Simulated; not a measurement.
# Sb12Co4, r2SCAN: a self-consistent calculation at fixed positions

Program: an electronic-structure code (development build), plane waves with its own PAW datasets. The cell is a slab in vacuum. It was generated, and needn't be a real material.

## Input

Lengths are in Å, energies in eV and positions fractional. Keys for the starting density, mixing and convergence are left out.

```yaml
crystal:
  lattice:
    - [7.650896, 0.0, 0.0]
    - [-2.520492, 7.213144, 0.0]
    - [0.0, 0.0, 22.34521258]
  atoms:
    - { symbol: Sb, position: [0.205574, 0.03443, 0.52104692] }
    - { symbol: Sb, position: [0.057378, 0.216173, 0.42481908] }
    - { symbol: Sb, position: [0.368775, 0.526115, 0.42873217] }
    - { symbol: Sb, position: [0.528045, 0.396468, 0.51664613] }
    - { symbol: Sb, position: [0.808138, 0.113608, 0.5797379] }
    - { symbol: Sb, position: [0.468751, 0.82083, 0.56358789] }
    - { symbol: Sb, position: [0.791506, 0.480173, 0.38039468] }
    - { symbol: Sb, position: [0.108692, 0.805715, 0.3824519] }
    - { symbol: Sb, position: [0.900992, 0.697273, 0.61960532] }
    - { symbol: Sb, position: [0.029908, 0.54537, 0.5202591] }
    - { symbol: Sb, position: [0.18221, 0.36546, 0.61376669] }
    - { symbol: Sb, position: [0.551351, 0.077485, 0.42935462] }
    - { symbol: Co, position: [0.030505, 0.050324, 0.6088782] }
    - { symbol: Co, position: [0.534466, 0.559087, 0.61229058] }
    - { symbol: Co, position: [0.282038, 0.800867, 0.47544653] }
    - { symbol: Co, position: [0.793603, 0.278095, 0.47312441] }
kpoints:
  mp_grid: { grid: [3, 3, 1], shift: [0.0, 0.0, 0.0] }
magnetization:
  spin_polarized: false
scf:
  occupations: { method: fermi_dirac }
  lower_state_search: "off"
hamiltonian:
  pseudopotentials: { kind: paw }
  xc: r2scan
efield:
  axis: 3
  dipole_correction: true
basis:
  ecutwfc: 500
```

## Result

- Free energy: -98506.6323 eV per cell, -6156.6645 eV per atom (its zero depends on the PAW datasets)
- Energy extrapolated to zero smearing: -98506.4580 eV per cell
- Valence electrons: 248
- k-points at the start of the run: 5
- Spin: not polarised

Electrons near each atom are the smooth valence density's integral over a sphere (radii in Å: Sb 1.40, Co 1.39). The spheres may overlap, only waves up to 11 Å⁻¹ are summed, and the values aren't ionic charges.

| Atom | Electrons |
|---|---|
| Sb 1 | 13.26 |
| Sb 2 | 13.12 |
| Sb 3 | 13.17 |
| Sb 4 | 13.20 |
| Sb 5 | 13.49 |
| Sb 6 | 13.18 |
| Sb 7 | 13.01 |
| Sb 8 | 13.02 |
| Sb 9 | 13.10 |
| Sb 10 | 13.21 |
| Sb 11 | 13.20 |
| Sb 12 | 13.20 |
| Co 13 | 17.50 |
| Co 14 | 16.59 |
| Co 15 | 17.34 |
| Co 16 | 17.26 |

Long-wave Fourier components of the smooth valence density, as its integral over the cell times exp(-iG·r), in electrons:

| h k l | d, Å | Re | Im |
|---|---|---|---|
| 0 0 1 | 22.345 | -214 | 14.7 |
| 0 0 2 | 11.173 | 128 | -20.8 |
| 0 0 3 | 7.448 | -32.2 | 14.5 |
| 1 0 0 | 7.223 | 17.7 | -13.2 |
| 0 1 0 | 7.213 | -12.5 | -7.19 |
| 1 0 1 | 6.872 | -13.0 | 16.7 |
| 1 0 -1 | 6.872 | -8.79 | 10.9 |
| 0 1 1 | 6.864 | 5.24 | 11.4 |
| 0 1 -1 | 6.864 | 11.5 | 6.83 |
| 1 -1 0 | 6.235 | -9.01 | -0.84 |
| 1 0 2 | 6.066 | -0.37 | -19.6 |
| 1 0 -2 | 6.066 | -9.32 | -9.99 |
| 0 1 2 | 6.060 | 7.56 | -17.4 |
| 0 1 -2 | 6.060 | -5.71 | -8.54 |

This state isn't known to be the ground state.
